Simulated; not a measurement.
# AgMgAs, a composed functional: a self-consistent calculation at fixed positions

Program: an electronic-structure code (development build), plane waves with its own PAW datasets. The cell is strained, with displaced atoms. It was generated, and needn't be a real material.

## Input

Lengths are in Å, energies in eV and positions fractional. Keys for the starting density, mixing and convergence are left out.

```yaml
crystal:
  lattice:
    - [0.008533, 3.07928, 3.179955]
    - [3.106413, 0.02623, 3.162258]
    - [3.070494, 3.025664, 0.062149]
  atoms:
    - { symbol: Ag, position: [0.228598, 0.272754, 0.241108] }
    - { symbol: Mg, position: [0.966455, 0.993419, 0.013119] }
    - { symbol: As, position: [0.544342, 0.496341, 0.428571] }
kpoints:
  mp_grid: { grid: [5, 5, 5], shift: [0.5, 0.5, 0.5] }
magnetization:
  spin_polarized: false
scf:
  occupations: { method: gaussian, width: 0.0266 }
  lower_state_search: "off"
hamiltonian:
  pseudopotentials: { kind: paw }
  xc: { exchange: r2scan, correlation: pbesol }
basis:
  ecutwfc: 500
```

## Result

- Free energy: -14411.6245 eV per cell, -4803.8748 eV per atom (its zero depends on the PAW datasets)
- Energy extrapolated to zero smearing: -14411.6245 eV per cell
- Valence electrons: 44
- k-points at the start of the run: 63
- Spin: not polarised

Electrons near each atom are the smooth valence density's integral over a sphere (radii in Å: Ag 1.40, Mg 1.40, As 1.40). The spheres may overlap, only waves up to 11 Å⁻¹ are summed, and the values aren't ionic charges.

| Atom | Electrons |
|---|---|
| Ag 1 | 18.33 |
| Mg 2 | 8.92 |
| As 3 | 14.21 |

Long-wave Fourier components of the smooth valence density, as the integral over the cell of the density times exp(-iG·r), in electrons:

| h k l | d, Å | Re | Im |
|---|---|---|---|
| 1 1 1 | 3.601 | -4.27 | 13.3 |
| 1 0 0 | 3.589 | -1.54 | -9.31 |
| 0 1 0 | 3.561 | -5.69 | -13.9 |
| 0 0 1 | 3.506 | -1.73 | -19.4 |
| 1 1 0 | 3.139 | 3.96 | -0.70 |
| 0 1 1 | 3.084 | 3.43 | 5.50 |
| 1 0 1 | 3.038 | 4.52 | 0.22 |
| 1 2 1 | 2.216 | 23.1 | 2.04 |
| 2 1 1 | 2.212 | 22.8 | 3.34 |
| 1 0 -1 | 2.184 | 20.9 | -2.59 |
| 1 -1 0 | 2.175 | 22.2 | 1.32 |
| 0 1 -1 | 2.155 | 21.9 | -4.19 |
| 1 1 2 | 2.155 | 21.3 | 6.01 |
| 2 2 1 | 1.904 | -1.33 | -5.05 |

This state isn't known to be the ground state.
